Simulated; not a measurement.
# Pb2Tl4Hf2S8, PBE: a self-consistent calculation at fixed positions

Program: an electronic-structure code (development build), plane waves with its own PAW datasets. The cell is disordered. It was generated, and needn't be a real material.

## Input

Lengths are in Å, energies in eV and positions fractional. Keys for the starting density, mixing and convergence are left out.

```yaml
crystal:
  lattice:
    - [7.913237, -1.968598, -0.084943]
    - [-1.219379, 6.753835, -1.357818]
    - [0.902561, -0.041559, 8.144149]
  atoms:
    - { symbol: Pb, position: [0.002644, 0.363015, 0.727654] }
    - { symbol: Pb, position: [0.263101, 0.514025, 0.42582] }
    - { symbol: Tl, position: [0.579876, 0.797637, 0.217524] }
    - { symbol: Tl, position: [0.929207, 0.610159, 0.384427] }
    - { symbol: Tl, position: [0.375387, 0.408589, 0.923346] }
    - { symbol: Tl, position: [0.199955, 0.040986, 0.607714] }
    - { symbol: Hf, position: [0.703681, 0.265633, 0.047131] }
    - { symbol: Hf, position: [0.28374, 0.846287, 0.920967] }
    - { symbol: S, position: [0.619448, 0.194318, 0.671553] }
    - { symbol: S, position: [0.906986, 0.751777, 0.084442] }
    - { symbol: S, position: [0.183405, 0.075902, 0.261438] }
    - { symbol: S, position: [0.995548, 0.057272, 0.918784] }
    - { symbol: S, position: [0.654498, 0.808824, 0.865005] }
    - { symbol: S, position: [0.501571, 0.166203, 0.377841] }
    - { symbol: S, position: [0.607452, 0.613997, 0.553729] }
    - { symbol: S, position: [0.885983, 0.012465, 0.441381] }
kpoints:
  mp_grid: { grid: [3, 3, 3], shift: [0.0, 0.0, 0.5] }
magnetization:
  spin_polarized: false
scf:
  occupations: { method: fermi_dirac }
  lower_state_search: "off"
hamiltonian:
  pseudopotentials: { kind: paw }
  xc: pbe
basis:
  ecutwfc: 420
```

## Result

- Free energy: -108243.0568 eV per cell, -6765.1911 eV per atom (its zero depends on the PAW datasets)
- Energy extrapolated to zero smearing: -108242.8598 eV per cell
- Valence electrons: 180
- k-points at the start of the run: 14
- Spin: not polarised

Electrons near each atom are the smooth valence density's integral over a sphere (radii in Å: Pb 1.40, Tl 1.40, Hf 1.40, S 1.32). The spheres may overlap, only waves up to 11 Å⁻¹ are summed, and the values aren't ionic charges.

| Atom | Electrons |
|---|---|
| Pb 1 | 11.96 |
| Pb 2 | 11.92 |
| Tl 3 | 11.24 |
| Tl 4 | 11.24 |
| Tl 5 | 11.22 |
| Tl 6 | 11.27 |
| Hf 7 | 23.49 |
| Hf 8 | 23.50 |
| S 9 | 5.04 |
| S 10 | 5.13 |
| S 11 | 5.08 |
| S 12 | 5.12 |
| S 13 | 5.07 |
| S 14 | 5.06 |
| S 15 | 5.04 |
| S 16 | 5.09 |

Long-wave Fourier components of the smooth valence density, as its integral over the cell times exp(-iG·r), in electrons:

| h k l | d, Å | Re | Im |
|---|---|---|---|
| 0 0 1 | 7.998 | 22.2 | 4.29 |
| 1 0 0 | 7.473 | -5.36 | -8.51 |
| 0 1 0 | 6.288 | 4.04 | -3.72 |
| 1 -1 0 | 6.132 | -20.5 | -6.99 |
| 1 0 1 | 5.494 | 2.43 | 14.7 |
| 0 1 -1 | 5.491 | 2.43 | -7.90 |
| 1 0 -1 | 5.428 | -39.0 | 1.48 |
| 1 -1 1 | 5.418 | -26.8 | -11.7 |
| 0 1 1 | 4.533 | 20.0 | 2.25 |
| 1 -1 -1 | 4.455 | -22.1 | -3.35 |
| 1 1 0 | 4.090 | 17.1 | -10.2 |
| 0 0 2 | 3.999 | 27.5 | 19.5 |
| 2 -1 0 | 3.962 | 1.49 | -14.3 |
| 1 1 -1 | 3.833 | 16.0 | -14.7 |

This state isn't known to be the ground state.
